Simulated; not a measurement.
# Ca2Al2F10, a composed functional: a self-consistent calculation at fixed positions

Program: an electronic-structure code (development build), plane waves with its own PAW datasets. The cell is strained, with displaced atoms. It was generated, and needn't be a real material.

## Input

Lengths are in Å, energies in eV and positions fractional. Keys for the starting density, mixing and convergence are left out.

```yaml
crystal:
  lattice:
    - [4.298403, 3.036264, 0.04547]
    - [4.402218, -3.17944, 0.109286]
    - [2.988133, 0.016145, -6.50749]
  atoms:
    - { symbol: Ca, position: [0.572313, 0.453143, 0.738817] }
    - { symbol: Ca, position: [0.441505, 0.550461, 0.23708] }
    - { symbol: Al, position: [0.023586, 0.006326, 0.981481] }
    - { symbol: Al, position: [0.977693, 0.041735, 0.479033] }
    - { symbol: F, position: [0.943079, 0.042153, 0.771974] }
    - { symbol: F, position: [0.045252, 0.943366, 0.255887] }
    - { symbol: F, position: [0.716564, 0.28258, 0.032502] }
    - { symbol: F, position: [0.718247, 0.295432, 0.448304] }
    - { symbol: F, position: [0.28328, 0.684979, 0.995799] }
    - { symbol: F, position: [0.285406, 0.740491, 0.522028] }
    - { symbol: F, position: [0.795834, 0.775303, 0.129601] }
    - { symbol: F, position: [0.19053, 0.263954, 0.414853] }
    - { symbol: F, position: [0.215244, 0.225564, 0.890616] }
    - { symbol: F, position: [0.780415, 0.770852, 0.609071] }
kpoints:
  mp_grid: { grid: [4, 4, 3], shift: [0.0, 0.5, 0.5] }
magnetization:
  spin_polarized: false
scf:
  occupations: { method: fermi_dirac, width: 0.0252 }
  lower_state_search: "off"
hamiltonian:
  pseudopotentials: { kind: paw }
  xc: { exchange: { rpw86: 0.13, slater: 0.87 }, correlation: lyp }
basis:
  ecutwfc: 420
```

## Result

- Free energy: -12458.5604 eV per cell, -889.8972 eV per atom (its zero depends on the PAW datasets)
- Energy extrapolated to zero smearing: -12458.5604 eV per cell
- Valence electrons: 96
- k-points at the start of the run: 24
- Spin: not polarised

Electrons near each atom are the smooth valence density's integral over a sphere (radii in Å: Ca 1.40, Al 1.40, F 0.96). The spheres may overlap, only waves up to 11 Å⁻¹ are summed, and the values aren't ionic charges.

| Atom | Electrons |
|---|---|
| Ca 1 | 8.58 |
| Ca 2 | 8.81 |
| Al 3 | 5.60 |
| Al 4 | 5.08 |
| F 5 | 6.81 |
| F 6 | 6.80 |
| F 7 | 6.75 |
| F 8 | 6.81 |
| F 9 | 6.78 |
| F 10 | 6.71 |
| F 11 | 6.71 |
| F 12 | 6.74 |
| F 13 | 6.77 |
| F 14 | 6.71 |

Long-wave Fourier components of the smooth valence density, as its integral over the cell times exp(-iG·r), in electrons:

| h k l | d, Å | Re | Im |
|---|---|---|---|
| 0 0 1 | 6.559 | -0.12 | -2.36 |
| 0 1 0 | 4.993 | -3.32 | 0.26 |
| 1 0 0 | 4.810 | 2.49 | 1.31 |
| 0 1 1 | 4.519 | 5.43 | 0.94 |
| 1 0 1 | 4.466 | -4.10 | -0.88 |
| 1 1 1 | 4.243 | 4.90 | 0.29 |
| 1 1 0 | 3.983 | 28.7 | 0.34 |
| 0 1 -1 | 3.586 | -4.59 | -1.98 |
| 1 0 -1 | 3.475 | 3.27 | -0.02 |
| 0 0 2 | 3.279 | 3.81 | -0.30 |
| 1 1 2 | 3.252 | 2.03 | -0.69 |
| 1 0 2 | 3.107 | 16.0 | -0.76 |
| 1 -1 0 | 3.106 | 20.3 | 1.56 |
| 0 1 2 | 3.096 | 20.5 | -0.50 |

This state isn't known to be the ground state.
